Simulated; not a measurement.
# O4Ti2Na2, PBE +U: a self-consistent calculation at fixed positions

Program: an electronic-structure code (development build), plane waves with its own PAW datasets. The cell is a known structure type with other elements put in, at an estimated volume. It was generated, and needn't be a real material.

## Input

Lengths are in Å, energies in eV and positions fractional. Keys for the starting density, mixing and convergence are left out.

```yaml
crystal:
  lattice:
    - [-0.72270766, 4.3832044, -5.3497572]
    - [2.7229002, -1.46106813, 0.0]
    - [0.72270766, 1.46106813, 5.3497572]
  atoms:
    - { symbol: O, position: [0.2415, 0.761, 0.0365] }
    - { symbol: O, position: [0.7415, 0.761, 0.5365] }
    - { symbol: O, position: [0.2585, 0.239, 0.4635] }
    - { symbol: O, position: [0.7585, 0.239, 0.9635] }
    - { symbol: Ti, position: [0.0, 0.0, 0.0], spin: 1.0 }
    - { symbol: Ti, position: [0.5, 0.0, 0.5], spin: 1.0 }
    - { symbol: Na, position: [0.0, 0.5, 0.5] }
    - { symbol: Na, position: [0.5, 0.5, 0.0] }
kpoints:
  mp_grid: { grid: [4, 7, 4], shift: [0.0, 0.5, 0.5] }
magnetization:
  spin_polarized: true
  magnetic_field: 21.18
scf:
  occupations: { method: gaussian, width: 0.0938 }
  lower_state_search: full
hamiltonian:
  pseudopotentials: { kind: paw }
  xc: pbe
  hubbard:
    projectors: all-electron-ortho-atomic
    sites: [{ species: Ti, l: d, u: 3.24, j: 0.45 }]
basis:
  ecutwfc: 420
```

## Result

- Free energy: -10247.0456 eV per cell, -1280.8807 eV per atom (its zero depends on the PAW datasets)
- Energy extrapolated to zero smearing: -10247.0456 eV per cell
- Valence electrons: 66
- k-points at the start of the run: 56 (the crystal's symmetry wasn't imposed)
- Spin: collinear
- Total spin moment of the cell: about 0.0 μB

Electrons near each atom are the smooth valence density's integral over a sphere (radii in Å: O 0.95, Ti 1.40, Na 1.40). The spheres may overlap, only waves up to 11 Å⁻¹ are summed, and the values aren't ionic charges. The spin moments are the program's own, from other spheres that don't overlap.

| Atom | Electrons | Spin moment, μB |
|---|---|---|
| O 1 | 5.78 | 0.00 |
| O 2 | 5.78 | 0.00 |
| O 3 | 5.78 | 0.00 |
| O 4 | 5.78 | 0.00 |
| Ti 5 | 11.61 | -0.65 |
| Ti 6 | 11.61 | 0.65 |
| Na 7 | 8.55 | 0.00 |
| Na 8 | 8.55 | 0.00 |

Long-wave Fourier components of the smooth valence density, as its integral over the cell times exp(-iG·r), in electrons:

| h k l | d, Å | Re | Im |
|---|---|---|---|
| 1 0 -1 | 5.350 | 10.1 | 0.00 |
| 0 1 0 | 2.698 | 1.74 | 0.00 |
| 2 0 -2 | 2.675 | 11.6 | 0.00 |
| 1 -1 -1 | 2.550 | 9.88 | 0.00 |
| 1 0 1 | 2.536 | -2.49 | 0.00 |
| 2 -1 0 | 2.536 | -2.48 | 0.00 |
| 2 0 0 | 2.463 | 9.03 | 0.00 |
| 1 -1 1 | 2.463 | 9.03 | 0.00 |
| 1 1 -1 | 2.289 | 37.2 | 0.00 |
| 0 0 2 | 2.151 | 33.9 | 0.00 |
| 3 -1 -1 | 2.151 | 34.0 | 0.00 |
| 2 -1 -2 | 2.041 | -8.49 | 0.00 |
| 3 0 -1 | 2.025 | -5.58 | 0.00 |
| 0 1 -2 | 2.025 | -5.60 | 0.00 |

This state isn't known to be the ground state.
